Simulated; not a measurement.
# Rh3F9, r2SCAN: a self-consistent calculation at fixed positions

Program: an electronic-structure code (development build), plane waves with its own PAW datasets. The cell matches entry 1010417 of the Crystallography Open Database, at 0.991 times its volume per atom.

## Input

Lengths are in Å, energies in eV and positions fractional. Keys for the starting density, mixing and convergence are left out.

```yaml
crystal:
  lattice:
    - [4.86445998, 0.0, 0.0]
    - [-2.43222999, 4.21274196, 0.0]
    - [0.0, 0.0, 6.78831403]
  atoms:
    - { symbol: Rh, position: [0.0, 0.0, 0.0] }
    - { symbol: Rh, position: [0.3333, 0.6667, 0.667] }
    - { symbol: Rh, position: [0.6667, 0.3333, 0.333] }
    - { symbol: F, position: [0.667, 0.667, 0.5] }
    - { symbol: F, position: [0.333, 0.0, 0.5] }
    - { symbol: F, position: [0.0, 0.333, 0.5] }
    - { symbol: F, position: [0.167, 0.833, 0.167] }
    - { symbol: F, position: [0.167, 0.334, 0.167] }
    - { symbol: F, position: [0.666, 0.833, 0.167] }
    - { symbol: F, position: [0.833, 0.167, 0.833] }
    - { symbol: F, position: [0.334, 0.167, 0.833] }
    - { symbol: F, position: [0.833, 0.666, 0.833] }
kpoints:
  mp_grid: { grid: [4, 4, 3], shift: [0.0, 0.0, 0.5] }
magnetization:
  spin_polarized: false
scf:
  occupations: { method: fermi_dirac, width: 0.0565 }
  lower_state_search: "off"
hamiltonian:
  pseudopotentials: { kind: paw }
  xc: r2scan
basis:
  ecutwfc: 500
```

## Result

- Free energy: -26521.7959 eV per cell, -2210.1497 eV per atom (its zero depends on the PAW datasets)
- Energy extrapolated to zero smearing: -26521.7644 eV per cell
- Valence electrons: 114
- k-points at the start of the run: 17
- Spin: not polarised

Electrons near each atom are the smooth valence density's integral over a sphere (radii in Å: Rh 1.40, F 0.96). The spheres may overlap, only waves up to 11 Å⁻¹ are summed, and the values aren't ionic charges.

| Atom | Electrons |
|---|---|
| Rh 1 | 18.41 |
| Rh 2 | 15.92 |
| Rh 3 | 15.92 |
| F 4 | 6.71 |
| F 5 | 6.72 |
| F 6 | 6.72 |
| F 7 | 6.78 |
| F 8 | 6.78 |
| F 9 | 6.78 |
| F 10 | 6.78 |
| F 11 | 6.78 |
| F 12 | 6.78 |

Long-wave Fourier components of the smooth valence density, as the integral over the cell of the density times exp(-iG·r), in electrons:

| h k l | d, Å | Re | Im |
|---|---|---|---|
| 1 -1 0 | 4.213 | 6.06 | 0.00 |
| 0 1 0 | 4.213 | 6.08 | 0.00 |
| 1 0 0 | 4.213 | 6.08 | 0.00 |
| 1 -1 1 | 3.579 | 11.7 | 0.00 |
| 1 -1 -1 | 3.579 | 29.4 | 0.00 |
| 0 1 1 | 3.579 | 11.7 | 0.00 |
| 0 1 -1 | 3.579 | 29.4 | 0.00 |
| 1 0 1 | 3.579 | 29.4 | 0.00 |
| 1 0 -1 | 3.579 | 11.7 | 0.00 |
| 0 0 2 | 3.394 | -0.28 | 0.00 |
| 1 -1 2 | 2.643 | 33.4 | 0.00 |
| 1 -1 -2 | 2.643 | -10.2 | 0.00 |
| 0 1 2 | 2.643 | 33.4 | 0.00 |
| 0 1 -2 | 2.643 | -10.3 | 0.00 |

This state isn't known to be the ground state.
